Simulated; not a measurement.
# Cu4P6Li4, PBE: a self-consistent calculation at fixed positions

Program: an electronic-structure code (development build), plane waves with its own PAW datasets. The cell is a known structure type with other elements put in, then strained and with its atoms displaced. It was generated, and needn't be a real material.

## Input

Lengths are in Å, energies in eV and positions fractional. Keys for the starting density, mixing and convergence are left out.

```yaml
crystal:
  lattice:
    - [3.921104, 0.011992, -0.007929]
    - [1.935255, -8.438719, 0.027073]
    - [0.012354, 0.022924, -6.308925]
  atoms:
    - { symbol: Cu, position: [0.409235, 0.112097, 0.757559] }
    - { symbol: Cu, position: [0.562708, 0.898666, 0.254303] }
    - { symbol: Cu, position: [0.654034, 0.679494, 0.741841] }
    - { symbol: Cu, position: [0.320447, 0.305902, 0.266404] }
    - { symbol: P, position: [0.040861, 0.864418, 0.935087] }
    - { symbol: P, position: [0.965681, 0.123737, 0.442895] }
    - { symbol: P, position: [0.948897, 0.122249, 0.053979] }
    - { symbol: P, position: [0.050126, 0.875583, 0.544231] }
    - { symbol: P, position: [0.284182, 0.431022, 0.767582] }
    - { symbol: P, position: [0.6964, 0.551118, 0.247281] }
    - { symbol: Li, position: [0.19983, 0.63994, 0.440937] }
    - { symbol: Li, position: [0.813864, 0.385227, 0.939617] }
    - { symbol: Li, position: [0.812203, 0.368869, 0.557115] }
    - { symbol: Li, position: [0.17185, 0.61094, 0.05591] }
kpoints:
  mp_grid: { grid: [5, 2, 3], shift: [0.0, 0.5, 0.5] }
magnetization:
  spin_polarized: false
scf:
  occupations: { method: fermi_dirac }
  lower_state_search: "off"
hamiltonian:
  pseudopotentials: { kind: paw }
  xc: pbe
basis:
  ecutwfc: 420
```

## Result

- Free energy: -31851.5529 eV per cell, -2275.1109 eV per atom (its zero depends on the PAW datasets)
- Energy extrapolated to zero smearing: -31851.4466 eV per cell
- Valence electrons: 118
- k-points at the start of the run: 15
- Spin: not polarised

Electrons near each atom are the smooth valence density's integral over a sphere (radii in Å: Cu 1.40, P 1.39, Li 1.40). The spheres may overlap, only waves up to 11 Å⁻¹ are summed, and the values aren't ionic charges.

| Atom | Electrons |
|---|---|
| Cu 1 | 18.18 |
| Cu 2 | 18.16 |
| Cu 3 | 18.15 |
| Cu 4 | 18.18 |
| P 5 | 4.41 |
| P 6 | 4.56 |
| P 7 | 4.43 |
| P 8 | 4.56 |
| P 9 | 4.42 |
| P 10 | 4.36 |
| Li 11 | 3.38 |
| Li 12 | 3.43 |
| Li 13 | 3.31 |
| Li 14 | 3.35 |

Long-wave Fourier components of the smooth valence density, as its integral over the cell times exp(-iG·r), in electrons:

| h k l | d, Å | Re | Im |
|---|---|---|---|
| 0 1 0 | 8.444 | 10.6 | -1.76 |
| 0 0 1 | 6.309 | -2.00 | 0.01 |
| 0 1 -1 | 5.072 | 8.55 | 2.06 |
| 0 1 1 | 5.037 | -8.32 | -2.33 |
| 0 2 0 | 4.222 | -11.2 | -2.07 |
| 1 0 0 | 3.825 | -32.1 | -3.91 |
| 1 1 0 | 3.814 | -38.7 | -4.17 |
| 0 2 -1 | 3.521 | -39.9 | -1.00 |
| 0 2 1 | 3.497 | 45.4 | -2.11 |
| 1 0 1 | 3.279 | -8.75 | -0.18 |
| 1 1 1 | 3.267 | 15.3 | 2.64 |
| 1 0 -1 | 3.263 | 10.8 | 1.08 |
| 1 1 -1 | 3.261 | -15.0 | -1.63 |
| 1 -1 0 | 3.227 | 16.7 | -0.64 |

This state isn't known to be the ground state.
